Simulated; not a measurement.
# CrLi2O2, a composed functional: a self-consistent calculation at fixed positions

Program: an electronic-structure code (development build), plane waves with its own PAW datasets. The cell is a known structure type with other elements put in, at an estimated volume. It was generated, and needn't be a real material.

## Input

Lengths are in Å, energies in eV and positions fractional. Keys for the starting density, mixing and convergence are left out.

```yaml
crystal:
  lattice:
    - [0.0, 2.923811, 0.0]
    - [3.675648, 0.0, 0.0]
    - [1.837824, 1.461906, -4.596526]
  atoms:
    - { symbol: Cr, position: [0.0, 0.0, 0.0], spin: 3.0 }
    - { symbol: Li, position: [0.265, 0.265, 0.47] }
    - { symbol: Li, position: [0.735, 0.735, 0.53] }
    - { symbol: O, position: [0.643, 0.143, 0.714] }
    - { symbol: O, position: [0.357, 0.857, 0.286] }
kpoints:
  mp_grid: { grid: [4, 3, 2], shift: [0, 0, 0] }
magnetization:
  spin_polarized: true
scf:
  occupations: { method: gaussian, width: 0.0134 }
hamiltonian:
  pseudopotentials: { kind: paw }
  xc:
    exchange: hjs_pbesol
    correlation: pbesol
    exx: { coeff: 0.224, omega: 0.234 }
basis:
  ecutwfc: 420
```

## Result

The hybrid ran on the mesh above. Its free energy and density were then corrected to a 6×5×4 mesh, by adding the change that a PBEsol run showed between the two meshes.

- Free energy: -4891.8599 eV per cell, -978.3720 eV per atom (its zero depends on the PAW datasets)
- Valence electrons: 32
- k-points at the start of the run: 14
- Spin: collinear
- Total spin moment of the cell: about 3.8 μB

Electrons near each atom are the smooth valence density's integral over a sphere (radii in Å: Cr 1.40, Li 1.40, O 0.95). The spheres may overlap, only waves up to 11 Å⁻¹ are summed, and the values aren't ionic charges. The spin moments are the program's own, from other spheres that don't overlap.

| Atom | Electrons | Spin moment, μB |
|---|---|---|
| Cr 1 | 13.87 | 2.88 |
| Li 2 | 4.20 | 0.00 |
| Li 3 | 4.20 | 0.00 |
| O 4 | 5.80 | 0.03 |
| O 5 | 5.80 | 0.03 |

Long-wave Fourier components of the smooth valence density, as its integral over the cell times exp(-iG·r), in electrons:

| h k l | d, Å | Re | Im |
|---|---|---|---|
| 0 0 1 | 4.596 | 4.43 | 0.00 |
| 0 1 0 | 3.413 | 15.8 | 0.00 |
| 0 1 1 | 3.413 | 15.8 | 0.00 |
| 1 0 0 | 2.786 | 3.17 | 0.00 |
| 1 0 1 | 2.786 | 3.17 | 0.00 |
| 0 1 2 | 2.354 | 1.99 | 0.00 |
| 0 1 -1 | 2.354 | 1.99 | 0.00 |
| 0 0 2 | 2.298 | 4.27 | 0.00 |
| 1 -1 0 | 2.288 | 3.72 | 0.00 |
| 1 1 1 | 2.288 | 3.72 | 0.00 |
| 1 0 2 | 2.115 | 14.0 | 0.00 |
| 1 0 -1 | 2.115 | 14.0 | 0.00 |
| 1 -1 1 | 2.048 | 5.31 | 0.00 |
| 1 1 0 | 2.048 | 5.31 | 0.00 |

This state isn't known to be the ground state.
